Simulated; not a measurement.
# VC, PBE: a self-consistent calculation at fixed positions

Program: an electronic-structure code (development build), plane waves with its own PAW datasets. The cell is a known structure type with other elements put in, then strained and with its atoms displaced. It was generated, and needn't be a real material.

## Input

Lengths are in Å, energies in eV and positions fractional. Keys for the starting density, mixing and convergence are left out.

```yaml
crystal:
  lattice:
    - [2.801224, -5.0e-05, -6.7e-05]
    - [-1.400655, 2.425761, -5.5e-05]
    - [-6.5e-05, -0.0001, 2.736231]
  atoms:
    - { symbol: V, position: [0.031816, 0.995577, 0.985853] }
    - { symbol: C, position: [0.668577, 0.30264, 0.555684] }
kpoints:
  mp_grid: { grid: [7, 7, 7], shift: [0.0, 0.0, 0.5] }
magnetization:
  spin_polarized: false
scf:
  occupations: { method: fermi_dirac }
  lower_state_search: "off"
hamiltonian:
  pseudopotentials: { kind: paw }
  xc: pbe
basis:
  ecutwfc: 420
```

## Result

- Free energy: -3163.3291 eV per cell, -1581.6645 eV per atom (its zero depends on the PAW datasets)
- Energy extrapolated to zero smearing: -3163.2903 eV per cell
- Valence electrons: 17
- k-points at the start of the run: 172
- Spin: not polarised

Electrons near each atom are the smooth valence density's integral over a sphere (radii in Å: V 1.40, C 1.06). The spheres may overlap, only waves up to 11 Å⁻¹ are summed, and the values aren't ionic charges.

| Atom | Electrons |
|---|---|
| V 1 | 13.10 |
| C 2 | 3.97 |

Long-wave Fourier components of the smooth valence density, as the integral over the cell of the density times exp(-iG·r), in electrons:

| h k l | d, Å | Re | Im |
|---|---|---|---|
| 0 0 1 | 2.736 | 5.65 | 1.49 |
| 1 -1 0 | 2.426 | 5.62 | -2.94 |
| 1 0 0 | 2.426 | 5.97 | 0.19 |
| 0 1 0 | 2.426 | 6.43 | -1.53 |
| 1 0 -1 | 1.815 | 5.52 | -1.95 |
| 1 -1 -1 | 1.815 | 5.06 | -0.71 |
| 1 -1 1 | 1.815 | 5.78 | -0.31 |
| 0 1 -1 | 1.815 | 4.95 | 0.60 |
| 1 0 1 | 1.815 | 5.10 | -1.44 |
| 0 1 1 | 1.815 | 5.58 | 1.26 |
| 2 -1 0 | 1.401 | 3.27 | -1.41 |
| 1 -2 0 | 1.401 | 3.48 | -0.96 |
| 1 1 0 | 1.401 | 3.53 | -0.49 |
| 0 0 2 | 1.368 | 3.20 | 0.34 |

This state isn't known to be the ground state.
